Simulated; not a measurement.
# B2ReS4, PBE with spin-orbit coupling: a self-consistent calculation at fixed positions

Program: an electronic-structure code (development build), plane waves with its own PAW datasets. The cell is a known structure type with other elements put in, at an estimated volume. It was generated, and needn't be a real material.

## Input

Lengths are in Å, energies in eV and positions fractional. Keys for the starting density, mixing and convergence are left out.

```yaml
crystal:
  lattice:
    - [0.0, 5.147706, 0.0]
    - [5.147706, 0.0, 0.0]
    - [2.573853, 2.573853, -4.650106]
  atoms:
    - { symbol: B, position: [0.5, 0.5, 0.0] }
    - { symbol: B, position: [0.75, 0.25, 0.5] }
    - { symbol: Re, position: [0.0, 0.0, 0.0] }
    - { symbol: S, position: [0.4, 0.41, 0.72] }
    - { symbol: S, position: [0.59, 0.12, 0.28] }
    - { symbol: S, position: [0.88, 0.87, 0.72] }
    - { symbol: S, position: [0.13, 0.6, 0.28] }
kpoints:
  mp_grid: { grid: [4, 4, 4], shift: [0.0, 0.0, 0.5] }
magnetization:
  noncollinear: true
  spin_orbit: true
scf:
  occupations: { method: fermi_dirac }
hamiltonian:
  pseudopotentials: { kind: paw_fr }
  xc: pbe
basis:
  ecutwfc: 420
```

## Result

- Free energy: -14813.1652 eV per cell, -2116.1665 eV per atom (its zero depends on the PAW datasets)
- Energy extrapolated to zero smearing: -14813.0956 eV per cell
- Valence electrons: 45
- k-points at the start of the run: 12
- Spin: spinor wavefunctions, with every site's spin moment under 0.01 μB

Electrons near each atom are the smooth valence density's integral over a sphere (radii in Å: B 1.15, Re 1.40, S 1.32). The spheres may overlap, only waves up to 11 Å⁻¹ are summed, and the values aren't ionic charges.

| Atom | Electrons |
|---|---|
| B 1 | 2.50 |
| B 2 | 2.57 |
| Re 3 | 13.76 |
| S 4 | 5.41 |
| S 5 | 5.41 |
| S 6 | 5.41 |
| S 7 | 5.41 |

Long-wave Fourier components of the smooth valence density, as its integral over the cell times exp(-iG·r), in electrons:

| h k l | d, Å | Re | Im |
|---|---|---|---|
| 0 0 1 | 4.650 | 8.25 | 0.00 |
| 0 1 0 | 4.504 | 8.26 | -1.57 |
| 0 1 1 | 4.504 | 8.26 | 1.57 |
| 1 0 0 | 4.504 | 8.26 | 1.57 |
| 1 0 1 | 4.504 | 8.26 | -1.57 |
| 1 1 1 | 3.640 | 9.81 | 0.00 |
| 1 -1 0 | 3.640 | 9.81 | 0.00 |
| 1 1 0 | 2.866 | 10.1 | 9.30 |
| 1 1 2 | 2.866 | 10.1 | -9.30 |
| 1 -1 1 | 2.866 | 10.1 | 9.30 |
| 1 -1 -1 | 2.866 | 10.1 | -9.30 |
| 0 1 2 | 2.656 | 6.82 | -0.99 |
| 0 1 -1 | 2.656 | 6.82 | 0.99 |
| 1 0 2 | 2.656 | 6.82 | 0.99 |

This state isn't known to be the ground state.
